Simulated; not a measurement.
# O8V4, r2SCAN: a self-consistent calculation at fixed positions

Program: an electronic-structure code (development build), plane waves with its own PAW datasets. The cell is strained, with displaced atoms. It was generated, and needn't be a real material.

## Input

Lengths are in Å, energies in eV and positions fractional. Keys for the starting density, mixing and convergence are left out.

```yaml
crystal:
  lattice:
    - [4.66364738, 2.96160238, 0.00068204]
    - [4.66653286, -2.96615016, -0.00284622]
    - [0.02545559, -0.00278645, -4.6610242]
  atoms:
    - { symbol: O, position: [0.11665839, 0.12231755, 0.22373218] }
    - { symbol: O, position: [0.87251421, 0.88190977, 0.77415293] }
    - { symbol: V, position: [0.26512847, 0.73321299, 0.0019525] }
    - { symbol: V, position: [0.73528825, 0.26182313, 0.99820215] }
    - { symbol: V, position: [0.23790576, 0.24031697, 0.49513648] }
    - { symbol: V, position: [0.76483834, 0.76065736, 0.51002345] }
    - { symbol: O, position: [0.37094647, 0.89907167, 0.68932254] }
    - { symbol: O, position: [0.10414052, 0.62807023, 0.30437568] }
    - { symbol: O, position: [0.63371729, 0.10104793, 0.30119653] }
    - { symbol: O, position: [0.90015656, 0.36816724, 0.68909096] }
    - { symbol: O, position: [0.60835289, 0.60853551, 0.20554932] }
    - { symbol: O, position: [0.38967879, 0.38827574, 0.79895016] }
kpoints:
  mp_grid: { grid: [4, 4, 4], shift: [0.5, 0.0, 0.5] }
magnetization:
  spin_polarized: false
scf:
  occupations: { method: methfessel_paxton, width: 0.078 }
  lower_state_search: "off"
hamiltonian:
  pseudopotentials: { kind: paw }
  xc: r2scan
basis:
  ecutwfc: 500
```

## Result

- Free energy: -16224.8391 eV per cell, -1352.0699 eV per atom (its zero depends on the PAW datasets)
- Energy extrapolated to zero smearing: -16224.8394 eV per cell
- Valence electrons: 100
- k-points at the start of the run: 32
- Spin: not polarised

Electrons near each atom are the smooth valence density's integral over a sphere (radii in Å: O 0.95, V 1.40). The spheres may overlap, only waves up to 11 Å⁻¹ are summed, and the values aren't ionic charges.

| Atom | Electrons |
|---|---|
| O 1 | 5.75 |
| O 2 | 5.80 |
| V 3 | 12.72 |
| V 4 | 12.78 |
| V 5 | 13.35 |
| V 6 | 13.47 |
| O 7 | 5.70 |
| O 8 | 5.72 |
| O 9 | 5.71 |
| O 10 | 5.71 |
| O 11 | 5.69 |
| O 12 | 5.71 |

Long-wave Fourier components of the smooth valence density, as the integral over the cell of the density times exp(-iG·r), in electrons:

| h k l | d, Å | Re | Im |
|---|---|---|---|
| 0 1 0 | 5.005 | 0.26 | -0.32 |
| 1 0 0 | 5.001 | 0.50 | 0.19 |
| 1 1 0 | 4.665 | 0.41 | 0.57 |
| 0 0 1 | 4.661 | -2.68 | 0.08 |
| 0 1 1 | 3.418 | -4.21 | 0.07 |
| 1 0 1 | 3.413 | -5.28 | -0.13 |
| 1 0 -1 | 3.406 | -4.30 | 0.15 |
| 0 1 -1 | 3.404 | -4.15 | -0.43 |
| 1 1 1 | 3.307 | 34.9 | -0.22 |
| 1 1 -1 | 3.288 | 36.1 | 1.34 |
| 1 -1 0 | 2.964 | 0.53 | 0.92 |
| 1 2 0 | 2.755 | -7.36 | -0.07 |
| 2 1 0 | 2.753 | -8.01 | -0.07 |
| 0 2 0 | 2.503 | -24.2 | -0.34 |

This state isn't known to be the ground state.
